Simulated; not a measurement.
# Lu2Fe4O8, PBE: a self-consistent calculation at fixed positions

Program: an electronic-structure code (development build), plane waves with its own PAW datasets. The cell is a slab in vacuum. It was generated, and needn't be a real material.

## Input

Lengths are in Å, energies in eV and positions fractional. Keys for the starting density, mixing and convergence are left out.

```yaml
crystal:
  lattice:
    - [3.516029, 0.0, 0.0]
    - [1.772222, 2.935312, 0.0]
    - [0.0, 0.0, 31.86220418]
  atoms:
    - { symbol: Lu, position: [0.159493, 0.142242, 0.36861937] }
    - { symbol: Lu, position: [0.556887, 0.413116, 0.63705763] }
    - { symbol: Fe, position: [0.81866, 0.840048, 0.27582684], spin: 4.0 }
    - { symbol: Fe, position: [0.255058, 0.103833, 0.53904864], spin: 4.0 }
    - { symbol: Fe, position: [0.528357, 0.448488, 0.46368235], spin: 4.0 }
    - { symbol: Fe, position: [0.908297, 0.701321, 0.73077558], spin: 4.0 }
    - { symbol: O, position: [0.211282, 0.119797, 0.46882046] }
    - { symbol: O, position: [0.55007, 0.429709, 0.73322624] }
    - { symbol: O, position: [0.194107, 0.113276, 0.26677376] }
    - { symbol: O, position: [0.623761, 0.427305, 0.53213107] }
    - { symbol: O, position: [0.855436, 0.816511, 0.33653008] }
    - { symbol: O, position: [0.212063, 0.076432, 0.60224346] }
    - { symbol: O, position: [0.532709, 0.464725, 0.40406297] }
    - { symbol: O, position: [0.905815, 0.722079, 0.66614257] }
kpoints:
  mp_grid: { grid: [6, 6, 1], shift: [0.0, 0.0, 0.0] }
magnetization:
  spin_polarized: true
scf:
  occupations: { method: fermi_dirac }
hamiltonian:
  pseudopotentials: { kind: paw }
  xc: pbe
efield:
  axis: 3
  dipole_correction: true
basis:
  ecutwfc: 420
```

## Result

- Free energy: -51932.6267 eV per cell, -3709.4733 eV per atom (its zero depends on the PAW datasets)
- Energy extrapolated to zero smearing: -51932.4915 eV per cell
- Valence electrons: 162
- k-points at the start of the run: 20
- Spin: collinear
- Total spin moment of the cell: about 17.9 μB

Electrons near each atom are the smooth valence density's integral over a sphere (radii in Å: Lu 1.40, Fe 1.40, O 0.95). The spheres may overlap, only waves up to 11 Å⁻¹ are summed, and the values aren't ionic charges. The spin moments are the program's own, from other spheres that don't overlap.

| Atom | Electrons | Spin moment, μB |
|---|---|---|
| Lu 1 | 23.06 | 0.02 |
| Lu 2 | 23.12 | 0.02 |
| Fe 3 | 15.61 | 3.41 |
| Fe 4 | 15.61 | 3.49 |
| Fe 5 | 15.81 | 3.48 |
| Fe 6 | 15.53 | 3.37 |
| O 7 | 5.69 | 0.38 |
| O 8 | 5.65 | 0.32 |
| O 9 | 5.63 | 0.34 |
| O 10 | 5.70 | 0.36 |
| O 11 | 5.76 | 0.12 |
| O 12 | 5.71 | 0.14 |
| O 13 | 5.75 | 0.12 |
| O 14 | 5.76 | 0.13 |

Long-wave Fourier components of the smooth valence density, as its integral over the cell times exp(-iG·r), in electrons:

| h k l | d, Å | Re | Im |
|---|---|---|---|
| 0 0 1 | 31.862 | -97.4 | 1.23 |
| 0 0 2 | 15.931 | -10.4 | 0.82 |
| 0 0 3 | 10.621 | 37.7 | -2.68 |
| 0 0 4 | 7.966 | 0.69 | 1.42 |
| 0 0 5 | 6.372 | -14.0 | -0.35 |
| 0 0 6 | 5.310 | -2.46 | 1.00 |
| 0 0 7 | 4.552 | -10.7 | 1.25 |
| 0 0 8 | 3.983 | 42.6 | -6.38 |
| 0 0 9 | 3.540 | -23.3 | 5.48 |
| 0 0 10 | 3.186 | -44.0 | 4.39 |
| 1 1 0 | 3.023 | 3.81 | -9.74 |
| 1 0 0 | 3.010 | -5.88 | -2.85 |
| 1 1 1 | 3.009 | -23.5 | 32.1 |
| 1 1 -1 | 3.009 | 0.00 | 5.61 |

A later search on this cell and these settings reached a state 1.1 meV per atom lower, so the state above isn't the ground state.
